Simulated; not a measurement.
# Cu2Mo4Se8, a composed functional: a self-consistent calculation at fixed positions

Program: an electronic-structure code (development build), plane waves with its own PAW datasets. The cell is a known structure type with other elements put in, at an estimated volume. It was generated, and needn't be a real material.

## Input

Lengths are in Å, energies in eV and positions fractional. Keys for the starting density, mixing and convergence are left out.

```yaml
crystal:
  lattice:
    - [0.0, 5.19441, 5.19441]
    - [5.19441, 0.0, 5.19441]
    - [5.19441, 5.19441, 0.0]
  atoms:
    - { symbol: Cu, position: [0.125, 0.125, 0.125] }
    - { symbol: Cu, position: [0.875, 0.875, 0.875] }
    - { symbol: Mo, position: [0.5, 0.5, 0.5] }
    - { symbol: Mo, position: [0.0, 0.5, 0.5] }
    - { symbol: Mo, position: [0.5, 0.5, 0.0] }
    - { symbol: Mo, position: [0.5, 0.0, 0.5] }
    - { symbol: Se, position: [0.25739, 0.25739, 0.25739] }
    - { symbol: Se, position: [0.27217, 0.74261, 0.74261] }
    - { symbol: Se, position: [0.25739, 0.25739, 0.72783] }
    - { symbol: Se, position: [0.74261, 0.27217, 0.74261] }
    - { symbol: Se, position: [0.72783, 0.25739, 0.25739] }
    - { symbol: Se, position: [0.74261, 0.74261, 0.74261] }
    - { symbol: Se, position: [0.25739, 0.72783, 0.25739] }
    - { symbol: Se, position: [0.74261, 0.74261, 0.27217] }
kpoints:
  mp_grid: { grid: [3, 3, 3], shift: [0.0, 0.0, 0.0] }
magnetization:
  spin_polarized: false
scf:
  occupations: { method: fermi_dirac }
  lower_state_search: "off"
hamiltonian:
  pseudopotentials: { kind: paw }
  xc:
    exchange: { pbe: { weight: 1.0, kappa: 0.577, mu: 0.171 } }
    correlation: { pbe: { weight: 1.0, beta: 0.056 } }
basis:
  ecutwfc: 420
```

## Result

- Free energy: -76458.1084 eV per cell, -5461.2935 eV per atom (its zero depends on the PAW datasets)
- Energy extrapolated to zero smearing: -76457.8501 eV per cell
- Valence electrons: 222
- k-points at the start of the run: 4
- Spin: not polarised

Electrons near each atom are the smooth valence density's integral over a sphere (radii in Å: Cu 1.40, Mo 1.40, Se 1.40). The spheres may overlap, only waves up to 11 Å⁻¹ are summed, and the values aren't ionic charges.

| Atom | Electrons |
|---|---|
| Cu 1 | 18.69 |
| Cu 2 | 18.69 |
| Mo 3 | 12.79 |
| Mo 4 | 12.79 |
| Mo 5 | 12.79 |
| Mo 6 | 12.79 |
| Se 7 | 15.26 |
| Se 8 | 15.26 |
| Se 9 | 15.26 |
| Se 10 | 15.26 |
| Se 11 | 15.26 |
| Se 12 | 15.26 |
| Se 13 | 15.26 |
| Se 14 | 15.26 |

Long-wave Fourier components of the smooth valence density, as its integral over the cell times exp(-iG·r), in electrons:

| h k l | d, Å | Re | Im |
|---|---|---|---|
| 0 0 1 | 5.998 | -6.67 | 0.00 |
| 0 1 0 | 5.998 | -6.67 | 0.00 |
| 1 0 0 | 5.998 | -6.67 | 0.00 |
| 1 1 1 | 5.998 | 6.67 | 0.00 |
| 0 1 -1 | 3.673 | 32.2 | 0.00 |
| 1 0 -1 | 3.673 | 32.2 | 0.00 |
| 1 1 2 | 3.673 | -32.2 | 0.00 |
| 1 2 1 | 3.673 | -32.2 | 0.00 |
| 1 -1 0 | 3.673 | 32.2 | 0.00 |
| 2 1 1 | 3.673 | -32.2 | 0.00 |
| 0 1 2 | 3.132 | -34.9 | 0.00 |
| 0 2 1 | 3.132 | -34.9 | 0.00 |
| 1 0 2 | 3.132 | -34.9 | 0.00 |
| 1 1 -1 | 3.132 | 34.9 | 0.00 |

This state isn't known to be the ground state.
